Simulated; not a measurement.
# Li2Be2B2O6, r2SCAN: a self-consistent calculation at fixed positions

Program: an electronic-structure code (development build), plane waves with its own PAW datasets. The cell is a known structure type with other elements put in, at an estimated volume, with no exact symmetry. It was generated, and needn't be a real material.

## Input

Lengths are in Å, energies in eV and positions fractional. Keys for the starting density, mixing and convergence are left out.

```yaml
crystal:
  lattice:
    - [4.70230361, 0.05273746, -0.00492192]
    - [2.35457097, 4.14917557, 0.01950452]
    - [1.86165287, 1.55013413, 5.49525795]
  atoms:
    - { symbol: Li, position: [0.752176, 0.11774, 0.158031] }
    - { symbol: Li, position: [0.259484, 0.873775, 0.836531] }
    - { symbol: Be, position: [0.351472, 0.740682, 0.339822] }
    - { symbol: Be, position: [0.627363, 0.299753, 0.656593] }
    - { symbol: B, position: [0.077445, 0.405223, 0.272276] }
    - { symbol: B, position: [0.93707, 0.594876, 0.734115] }
    - { symbol: O, position: [0.124164, 0.703128, 0.205043] }
    - { symbol: O, position: [0.866001, 0.306562, 0.804822] }
    - { symbol: O, position: [0.325547, 0.095232, 0.26298] }
    - { symbol: O, position: [0.659635, 0.890181, 0.739854] }
    - { symbol: O, position: [0.247866, 0.588858, 0.656044] }
    - { symbol: O, position: [0.74807, 0.427802, 0.327514] }
kpoints:
  mp_grid: { grid: [5, 5, 4], shift: [0.0, 0.5, 0.0] }
magnetization:
  spin_polarized: false
scf:
  occupations: { method: fermi_dirac }
  lower_state_search: "off"
hamiltonian:
  pseudopotentials: { kind: paw }
  xc: r2scan
basis:
  ecutwfc: 500
```

## Result

- Free energy: -4337.5817 eV per cell, -361.4651 eV per atom (its zero depends on the PAW datasets)
- Energy extrapolated to zero smearing: -4337.5817 eV per cell
- Valence electrons: 52
- k-points at the start of the run: 51
- Spin: not polarised

Electrons near each atom are the smooth valence density's integral over a sphere (radii in Å: Li 1.40, Be 1.31, B 1.15, O 0.95). The spheres may overlap, only waves up to 11 Å⁻¹ are summed, and the values aren't ionic charges.

| Atom | Electrons |
|---|---|
| Li 1 | 3.69 |
| Li 2 | 3.72 |
| Be 3 | 4.35 |
| Be 4 | 3.65 |
| B 5 | 4.95 |
| B 6 | 5.08 |
| O 7 | 5.94 |
| O 8 | 5.91 |
| O 9 | 6.01 |
| O 10 | 5.95 |
| O 11 | 6.02 |
| O 12 | 5.93 |

Long-wave Fourier components of the smooth valence density, as its integral over the cell times exp(-iG·r), in electrons:

| h k l | d, Å | Re | Im |
|---|---|---|---|
| 0 0 1 | 5.489 | -2.35 | -0.38 |
| 1 0 0 | 4.018 | 3.69 | -0.17 |
| 0 1 0 | 3.966 | -3.81 | 1.11 |
| 1 1 1 | 3.920 | -0.79 | -0.64 |
| 1 1 0 | 3.763 | 1.53 | -1.07 |
| 0 1 1 | 3.735 | 0.93 | -0.91 |
| 1 0 1 | 3.502 | -3.01 | 0.25 |
| 1 0 -1 | 3.032 | 7.11 | 1.49 |
| 0 1 -1 | 2.865 | 7.87 | -0.39 |
| 1 1 2 | 2.818 | 17.9 | 0.74 |
| 0 0 2 | 2.744 | -23.4 | 0.18 |
| 1 1 -1 | 2.649 | 1.70 | -0.18 |
| 0 1 2 | 2.616 | 5.70 | -0.63 |
| 1 0 2 | 2.444 | -7.37 | -0.26 |

This state isn't known to be the ground state.
